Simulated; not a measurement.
# Ca3SnO5Ag2, PBE: a self-consistent calculation at fixed positions

Program: an electronic-structure code (development build), plane waves with its own PAW datasets. The cell is a stack of two films. It was generated, and needn't be a real material.

## Input

Lengths are in Å, energies in eV and positions fractional. Keys for the starting density, mixing and convergence are left out.

```yaml
crystal:
  lattice:
    - [4.811684, -0.030427, 0.006197]
    - [-0.030427, 4.858725, 0.033174]
    - [0.010779, 0.057702, 8.263766]
  atoms:
    - { symbol: Ca, position: [0.506764, 0.796947, 0.147697] }
    - { symbol: Ca, position: [0.508758, 0.302636, 0.442379] }
    - { symbol: Ca, position: [0.005574, 0.301983, 0.14705] }
    - { symbol: Sn, position: [0.004776, 0.797852, 0.436781] }
    - { symbol: O, position: [0.522957, 0.298688, 0.14736] }
    - { symbol: Ag, position: [0.97892, 0.48578, 0.683226] }
    - { symbol: Ag, position: [0.477638, 0.969668, 0.867786] }
    - { symbol: O, position: [0.277809, 0.780918, 0.692373] }
    - { symbol: O, position: [0.169713, 0.27997, 0.876118] }
    - { symbol: O, position: [0.676937, 0.188765, 0.682464] }
    - { symbol: O, position: [0.780565, 0.668983, 0.878001] }
kpoints:
  mp_grid: { grid: [4, 4, 2], shift: [0.5, 0.5, 0.0] }
magnetization:
  spin_polarized: false
scf:
  occupations: { method: fermi_dirac }
  lower_state_search: "off"
hamiltonian:
  pseudopotentials: { kind: paw }
  xc: pbe
basis:
  ecutwfc: 420
```

## Result

- Free energy: -29487.2319 eV per cell, -2680.6574 eV per atom (its zero depends on the PAW datasets)
- Energy extrapolated to zero smearing: -29487.1182 eV per cell
- Valence electrons: 112
- k-points at the start of the run: 16
- Spin: not polarised

Electrons near each atom are the smooth valence density's integral over a sphere (radii in Å: Ca 1.40, Sn 1.40, O 0.95, Ag 1.40). The spheres may overlap, only waves up to 11 Å⁻¹ are summed, and the values aren't ionic charges.

| Atom | Electrons |
|---|---|
| Ca 1 | 8.62 |
| Ca 2 | 8.55 |
| Ca 3 | 8.51 |
| Sn 4 | 12.26 |
| O 5 | 5.59 |
| Ag 6 | 18.44 |
| Ag 7 | 18.36 |
| O 8 | 5.53 |
| O 9 | 5.50 |
| O 10 | 5.56 |
| O 11 | 5.48 |

Long-wave Fourier components of the smooth valence density, as its integral over the cell times exp(-iG·r), in electrons:

| h k l | d, Å | Re | Im |
|---|---|---|---|
| 0 0 1 | 8.263 | 2.76 | 21.3 |
| 0 1 0 | 4.858 | -1.95 | -0.63 |
| 1 0 0 | 4.811 | -1.74 | 1.00 |
| 0 1 1 | 4.213 | 7.28 | -5.02 |
| 0 1 -1 | 4.163 | 14.0 | -2.14 |
| 1 0 1 | 4.163 | -17.8 | 3.35 |
| 1 0 -1 | 4.153 | -18.9 | -6.43 |
| 0 0 2 | 4.132 | -11.3 | 0.39 |
| 1 -1 0 | 3.440 | -27.8 | -7.94 |
| 1 1 0 | 3.397 | -24.3 | -1.50 |
| 1 -1 -1 | 3.185 | -0.31 | 42.0 |
| 0 1 2 | 3.169 | -3.35 | 22.3 |
| 1 -1 1 | 3.167 | 0.77 | -6.69 |
| 1 1 1 | 3.155 | -12.2 | -41.2 |

This state isn't known to be the ground state.
